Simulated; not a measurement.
# HoNi5, r2SCAN: a self-consistent calculation at fixed positions

Program: an electronic-structure code (development build), plane waves with its own PAW datasets. The cell matches entry 1538720 of the Crystallography Open Database, at 1.008 times its volume per atom.

## Input

Lengths are in Å, energies in eV and positions fractional. Keys for the starting density, mixing and convergence are left out.

```yaml
crystal:
  lattice:
    - [4.89377343, 0.0, 0.0]
    - [-2.44688671, 4.23812813, 0.0]
    - [0.0, 0.0, 3.9711768]
  atoms:
    - { symbol: Ho, position: [0.0, 0.0, 0.0] }
    - { symbol: Ni, position: [0.3333, 0.6667, 0.0] }
    - { symbol: Ni, position: [0.6666, 0.3333, 0.0] }
    - { symbol: Ni, position: [0.5, 0.0, 0.5] }
    - { symbol: Ni, position: [0.5, 0.5, 0.5] }
    - { symbol: Ni, position: [0.0, 0.5, 0.5] }
kpoints:
  mp_grid: { grid: [4, 4, 5], shift: [0.0, 0.0, 0.5] }
magnetization:
  spin_polarized: false
scf:
  occupations: { method: fermi_dirac }
hamiltonian:
  pseudopotentials: { kind: paw }
  xc: r2scan
basis:
  ecutwfc: 500
```

## Result

- Free energy: -40555.7021 eV per cell, -6759.2837 eV per atom (its zero depends on the PAW datasets)
- Energy extrapolated to zero smearing: -40555.4090 eV per cell
- Valence electrons: 111
- k-points at the start of the run: 42 (the crystal's symmetry wasn't imposed)
- Spin: not polarised

Electrons near each atom are the smooth valence density's integral over a sphere (radii in Å: Ho 1.40, Ni 1.38). The spheres may overlap, only waves up to 11 Å⁻¹ are summed, and the values aren't ionic charges.

| Atom | Electrons |
|---|---|
| Ho 1 | 18.94 |
| Ni 2 | 17.88 |
| Ni 3 | 17.88 |
| Ni 4 | 17.91 |
| Ni 5 | 17.91 |
| Ni 6 | 17.91 |

Long-wave Fourier components of the smooth valence density, as its integral over the cell times exp(-iG·r), in electrons:

| h k l | d, Å | Re | Im |
|---|---|---|---|
| 1 0 0 | 4.238 | -14.7 | 0.00 |
| 1 -1 0 | 4.238 | -14.7 | 0.00 |
| 0 1 0 | 4.238 | -14.7 | 0.00 |
| 0 0 1 | 3.971 | 0.72 | 0.00 |
| 1 0 1 | 2.898 | 13.2 | 0.00 |
| 1 0 -1 | 2.898 | 13.2 | 0.00 |
| 1 -1 1 | 2.898 | 13.2 | 0.00 |
| 1 -1 -1 | 2.898 | 13.2 | 0.00 |
| 0 1 1 | 2.898 | 13.2 | 0.00 |
| 0 1 -1 | 2.898 | 13.2 | 0.00 |
| 2 -1 0 | 2.447 | 23.6 | 0.02 |
| 1 1 0 | 2.447 | 23.6 | 0.01 |
| 1 -2 0 | 2.447 | 23.6 | 0.01 |
| 2 0 0 | 2.119 | 31.9 | -0.01 |

This state isn't known to be the ground state.
